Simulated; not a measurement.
# Ba3Br2O8, PBE: a self-consistent calculation at fixed positions

Program: an electronic-structure code (development build), plane waves with its own PAW datasets. The cell is disordered. It was generated, and needn't be a real material.

## Input

Lengths are in Å, energies in eV and positions fractional. Keys for the starting density, mixing and convergence are left out.

```yaml
crystal:
  lattice:
    - [6.169505, -0.409068, 0.661914]
    - [-2.142828, 6.645915, 0.640002]
    - [-0.710327, -0.254958, 6.006748]
  atoms:
    - { symbol: Ba, position: [0.329434, 0.778553, 0.569557] }
    - { symbol: Ba, position: [0.946616, 0.100098, 0.50821] }
    - { symbol: Ba, position: [0.058013, 0.850841, 0.050003] }
    - { symbol: Br, position: [0.545927, 0.611361, 0.974772] }
    - { symbol: Br, position: [0.425093, 0.264802, 0.822756] }
    - { symbol: O, position: [0.150396, 0.389463, 0.786297] }
    - { symbol: O, position: [0.380698, 0.249902, 0.281665] }
    - { symbol: O, position: [0.409921, 0.515214, 0.30709] }
    - { symbol: O, position: [0.631391, 0.299229, 0.519409] }
    - { symbol: O, position: [0.587333, 0.919653, 0.178717] }
    - { symbol: O, position: [0.04374, 0.441638, 0.043308] }
    - { symbol: O, position: [0.716459, 0.651034, 0.640868] }
    - { symbol: O, position: [0.576955, 0.03065, 0.896127] }
kpoints:
  mp_grid: { grid: [3, 3, 3], shift: [0.0, 0.5, 0.5] }
magnetization:
  spin_polarized: false
scf:
  occupations: { method: fermi_dirac }
  lower_state_search: "off"
hamiltonian:
  pseudopotentials: { kind: paw }
  xc: pbe
basis:
  ecutwfc: 420
```

## Result

- Free energy: -27937.0872 eV per cell, -2149.0067 eV per atom (its zero depends on the PAW datasets)
- Energy extrapolated to zero smearing: -27936.9534 eV per cell
- Valence electrons: 92
- k-points at the start of the run: 14
- Spin: not polarised

Electrons near each atom are the smooth valence density's integral over a sphere (radii in Å: Ba 1.40, Br 1.40, O 0.95). The spheres may overlap, only waves up to 11 Å⁻¹ are summed, and the values aren't ionic charges.

| Atom | Electrons |
|---|---|
| Ba 1 | 7.37 |
| Ba 2 | 7.35 |
| Ba 3 | 7.35 |
| Br 4 | 6.08 |
| Br 5 | 6.05 |
| O 6 | 5.41 |
| O 7 | 5.28 |
| O 8 | 5.34 |
| O 9 | 5.30 |
| O 10 | 5.37 |
| O 11 | 5.31 |
| O 12 | 5.38 |
| O 13 | 5.38 |

Long-wave Fourier components of the smooth valence density, as its integral over the cell times exp(-iG·r), in electrons:

| h k l | d, Å | Re | Im |
|---|---|---|---|
| 0 1 0 | 6.527 | -2.94 | -2.93 |
| 0 0 1 | 6.029 | 2.37 | 3.70 |
| 1 0 0 | 5.810 | -15.0 | -4.76 |
| 1 -1 0 | 5.399 | 5.07 | 6.50 |
| 0 1 1 | 4.641 | 0.68 | 1.78 |
| 0 1 -1 | 4.244 | -0.83 | 6.79 |
| 1 0 1 | 4.236 | -0.13 | -0.66 |
| 1 0 -1 | 4.133 | 5.63 | -6.49 |
| 1 -1 -1 | 4.129 | -4.77 | 4.64 |
| 1 -1 1 | 3.924 | -3.25 | -0.53 |
| 1 1 0 | 3.729 | -3.64 | 6.49 |
| 1 -2 0 | 3.412 | -5.74 | -1.69 |
| 1 1 1 | 3.271 | -11.0 | 0.96 |
| 0 2 0 | 3.263 | -0.63 | 5.75 |

This state isn't known to be the ground state.
